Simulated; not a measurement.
# F6NaIr2Pt, a composed functional: a self-consistent calculation at fixed positions

Program: an electronic-structure code (development build), plane waves with its own PAW datasets. The cell is a known structure type with other elements put in, at an estimated volume. It was generated, and needn't be a real material.

## Input

Lengths are in Å, energies in eV and positions fractional. Keys for the starting density, mixing and convergence are left out.

```yaml
crystal:
  lattice:
    - [0.0, 4.04927753, 4.04927753]
    - [4.04927753, 0.0, 4.04927753]
    - [4.04927753, 4.04927753, 0.0]
  atoms:
    - { symbol: F, position: [0.767, 0.233, 0.233] }
    - { symbol: F, position: [0.233, 0.767, 0.233] }
    - { symbol: F, position: [0.233, 0.767, 0.767] }
    - { symbol: F, position: [0.767, 0.233, 0.767] }
    - { symbol: F, position: [0.233, 0.233, 0.767] }
    - { symbol: F, position: [0.767, 0.767, 0.233] }
    - { symbol: Na, position: [0.5, 0.5, 0.5] }
    - { symbol: Ir, position: [0.25, 0.25, 0.25] }
    - { symbol: Ir, position: [0.75, 0.75, 0.75] }
    - { symbol: Pt, position: [0.0, 0.0, 0.0] }
kpoints:
  mp_grid: { grid: [4, 4, 4], shift: [0.0, 0.0, 0.0] }
magnetization:
  spin_polarized: false
scf:
  occupations: { method: fermi_dirac, width: 0.0264 }
  lower_state_search: "off"
hamiltonian:
  pseudopotentials: { kind: paw }
  xc:
    exchange: { pbe: { weight: 1.0, kappa: 0.975, mu: 0.1918 } }
    correlation: lyp
basis:
  ecutwfc: 420
```

## Result

- Free energy: -42546.8382 eV per cell, -4254.6838 eV per atom (its zero depends on the PAW datasets)
- Energy extrapolated to zero smearing: -42546.8044 eV per cell
- Valence electrons: 103
- k-points at the start of the run: 8
- Spin: not polarised

Electrons near each atom are the smooth valence density's integral over a sphere (radii in Å: F 0.96, Na 1.40, Ir 1.40, Pt 1.40). The spheres may overlap, only waves up to 11 Å⁻¹ are summed, and the values aren't ionic charges.

| Atom | Electrons |
|---|---|
| F 1 | 6.73 |
| F 2 | 6.73 |
| F 3 | 6.73 |
| F 4 | 6.73 |
| F 5 | 6.73 |
| F 6 | 6.73 |
| Na 7 | 8.68 |
| Ir 8 | 15.35 |
| Ir 9 | 15.35 |
| Pt 10 | 18.13 |

Long-wave Fourier components of the smooth valence density, as its integral over the cell times exp(-iG·r), in electrons:

| h k l | d, Å | Re | Im |
|---|---|---|---|
| 0 0 1 | 4.676 | 10.4 | 0.00 |
| 0 1 0 | 4.676 | 10.4 | 0.00 |
| 1 0 0 | 4.676 | 10.4 | 0.00 |
| 1 1 1 | 4.676 | 10.4 | 0.00 |
| 0 1 1 | 4.049 | 7.98 | 0.00 |
| 1 0 1 | 4.049 | 7.98 | 0.00 |
| 1 1 0 | 4.049 | 7.98 | 0.00 |
| 0 1 -1 | 2.863 | 25.6 | 0.00 |
| 1 0 -1 | 2.863 | 25.6 | 0.00 |
| 1 1 2 | 2.863 | 25.6 | 0.00 |
| 1 2 1 | 2.863 | 25.6 | 0.00 |
| 1 -1 0 | 2.863 | 25.6 | 0.00 |
| 2 1 1 | 2.863 | 25.6 | 0.00 |
| 0 1 2 | 2.442 | 1.57 | 0.00 |

This state isn't known to be the ground state.
